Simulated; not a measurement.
# Ge2S4, PBE: a self-consistent calculation at fixed positions

Program: an electronic-structure code (development build), plane waves with its own PAW datasets. The cell is a known structure type with other elements put in, then strained and with its atoms displaced. It was generated, and needn't be a real material.

## Input

Lengths are in Å, energies in eV and positions fractional. Keys for the starting density, mixing and convergence are left out.

```yaml
crystal:
  lattice:
    - [5.510739, 0.161101, 0.051286]
    - [0.161101, 5.334289, -0.110456]
    - [0.033308, -0.071737, 3.522125]
  atoms:
    - { symbol: Ge, position: [0.002107, 0.980107, 0.025775] }
    - { symbol: Ge, position: [0.48218, 0.50402, 0.443129] }
    - { symbol: S, position: [0.316705, 0.348128, 0.028251] }
    - { symbol: S, position: [0.180935, 0.801671, 0.53677] }
    - { symbol: S, position: [0.689033, 0.712597, 0.011863] }
    - { symbol: S, position: [0.775472, 0.189214, 0.477274] }
kpoints:
  mp_grid: { grid: [3, 4, 5], shift: [0.0, 0.5, 0.0] }
magnetization:
  spin_polarized: false
scf:
  occupations: { method: fermi_dirac }
  lower_state_search: "off"
hamiltonian:
  pseudopotentials: { kind: paw }
  xc: pbe
basis:
  ecutwfc: 420
```

## Result

- Free energy: -12195.5153 eV per cell, -2032.5859 eV per atom (its zero depends on the PAW datasets)
- Energy extrapolated to zero smearing: -12195.4986 eV per cell
- Valence electrons: 52
- k-points at the start of the run: 30
- Spin: not polarised

Electrons near each atom are the smooth valence density's integral over a sphere (radii in Å: Ge 1.40, S 1.32). The spheres may overlap, only waves up to 11 Å⁻¹ are summed, and the values aren't ionic charges.

| Atom | Electrons |
|---|---|
| Ge 1 | 13.43 |
| Ge 2 | 13.90 |
| S 3 | 5.74 |
| S 4 | 5.64 |
| S 5 | 5.46 |
| S 6 | 5.47 |

Long-wave Fourier components of the smooth valence density, as its integral over the cell times exp(-iG·r), in electrons:

| h k l | d, Å | Re | Im |
|---|---|---|---|
| 1 0 0 | 5.503 | -0.91 | -1.00 |
| 0 1 0 | 5.324 | -0.68 | 2.60 |
| 1 1 0 | 3.946 | 23.9 | 4.41 |
| 1 -1 0 | 3.716 | 22.3 | 0.61 |
| 0 0 1 | 3.519 | 0.60 | -5.90 |
| 0 1 -1 | 2.994 | 15.3 | -0.84 |
| 1 0 1 | 2.993 | 15.0 | 2.97 |
| 1 0 -1 | 2.937 | 14.4 | -1.54 |
| 0 1 1 | 2.881 | 13.4 | 3.45 |
| 2 0 0 | 2.751 | 11.5 | 0.97 |
| 0 2 0 | 2.662 | 12.1 | 2.64 |
| 1 1 -1 | 2.648 | -7.07 | 4.23 |
| 1 -1 1 | 2.612 | 8.31 | -6.44 |
| 1 1 1 | 2.606 | -5.39 | -3.81 |

This state isn't known to be the ground state.
